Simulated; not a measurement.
# O12Ta2Y2Ba4, PBE: a self-consistent calculation at fixed positions

Program: an electronic-structure code (development build), plane waves with its own PAW datasets. The cell is strained, with displaced atoms. It was generated, and needn't be a real material.

## Input

Lengths are in Å, energies in eV and positions fractional. Keys for the starting density, mixing and convergence are left out.

```yaml
crystal:
  lattice:
    - [-2.713104, 8.334904, 4.058482]
    - [6.021881, 0.178352, 0.042736]
    - [3.069808, 2.958417, -4.187953]
  atoms:
    - { symbol: O, position: [0.154669, 0.240045, 0.130293] }
    - { symbol: O, position: [0.644804, 0.249929, 0.639664] }
    - { symbol: O, position: [0.123961, 0.752597, 0.093414] }
    - { symbol: O, position: [0.615448, 0.710169, 0.629839] }
    - { symbol: O, position: [0.368743, 0.782094, 0.35805] }
    - { symbol: O, position: [0.859879, 0.762257, 0.854496] }
    - { symbol: O, position: [0.359325, 0.254498, 0.387116] }
    - { symbol: O, position: [0.885951, 0.262833, 0.89672] }
    - { symbol: Ta, position: [0.24442, 0.503569, 0.244125] }
    - { symbol: Ta, position: [0.751032, 0.507501, 0.734282] }
    - { symbol: O, position: [0.129302, 0.269781, 0.592987] }
    - { symbol: O, position: [0.651768, 0.274253, 0.083019] }
    - { symbol: O, position: [0.372227, 0.740408, 0.891284] }
    - { symbol: O, position: [0.865803, 0.736693, 0.399182] }
    - { symbol: "Y", position: [0.002672, 0.008723, 0.000169] }
    - { symbol: "Y", position: [0.504206, 0.978467, 0.500074] }
    - { symbol: Ba, position: [0.382753, 0.259298, 0.884279] }
    - { symbol: Ba, position: [0.86156, 0.263061, 0.370342] }
    - { symbol: Ba, position: [0.130203, 0.740833, 0.640814] }
    - { symbol: Ba, position: [0.621114, 0.743999, 0.118868] }
kpoints:
  mp_grid: { grid: [2, 4, 4], shift: [0.5, 0.0, 0.0] }
magnetization:
  spin_polarized: false
scf:
  occupations: { method: fermi_dirac }
  lower_state_search: "off"
hamiltonian:
  pseudopotentials: { kind: paw }
  xc: pbe
basis:
  ecutwfc: 420
```

## Result

- Free energy: -58199.2651 eV per cell, -2909.9633 eV per atom (its zero depends on the PAW datasets)
- Energy extrapolated to zero smearing: -58199.2651 eV per cell
- Valence electrons: 160
- k-points at the start of the run: 16
- Spin: not polarised

Electrons near each atom are the smooth valence density's integral over a sphere (radii in Å: O 0.95, Ta 1.40, Y 1.40, Ba 1.40). The spheres may overlap, only waves up to 11 Å⁻¹ are summed, and the values aren't ionic charges.

| Atom | Electrons |
|---|---|
| O 1 | 5.74 |
| O 2 | 5.75 |
| O 3 | 5.82 |
| O 4 | 5.88 |
| O 5 | 5.74 |
| O 6 | 5.71 |
| O 7 | 5.76 |
| O 8 | 5.80 |
| Ta 9 | 11.92 |
| Ta 10 | 12.34 |
| O 11 | 5.75 |
| O 12 | 5.80 |
| O 13 | 5.76 |
| O 14 | 5.80 |
| Y 15 | 9.62 |
| Y 16 | 9.54 |
| Ba 17 | 7.42 |
| Ba 18 | 7.42 |
| Ba 19 | 7.41 |
| Ba 20 | 7.40 |

Long-wave Fourier components of the smooth valence density, as the integral over the cell of the density times exp(-iG·r), in electrons:

| h k l | d, Å | Re | Im |
|---|---|---|---|
| 1 0 0 | 9.247 | -0.23 | 0.31 |
| 0 1 1 | 5.174 | -0.89 | -3.05 |
| 0 0 1 | 5.039 | 1.72 | 1.75 |
| 1 -1 0 | 4.977 | -0.09 | 0.31 |
| 0 1 0 | 4.916 | -7.05 | 1.05 |
| 1 -1 -1 | 4.844 | -6.21 | -0.41 |
| 1 0 1 | 4.724 | -7.13 | -1.76 |
| 2 0 0 | 4.623 | -10.9 | -0.57 |
| 1 1 1 | 4.245 | 30.7 | 3.91 |
| 1 0 -1 | 4.176 | 31.4 | -0.95 |
| 2 -1 0 | 3.992 | 29.7 | -2.15 |
| 1 1 0 | 3.899 | 0.11 | -4.36 |
| 2 -1 -1 | 3.746 | 1.16 | 0.28 |
| 2 0 1 | 3.685 | 2.63 | 1.98 |

This state isn't known to be the ground state.
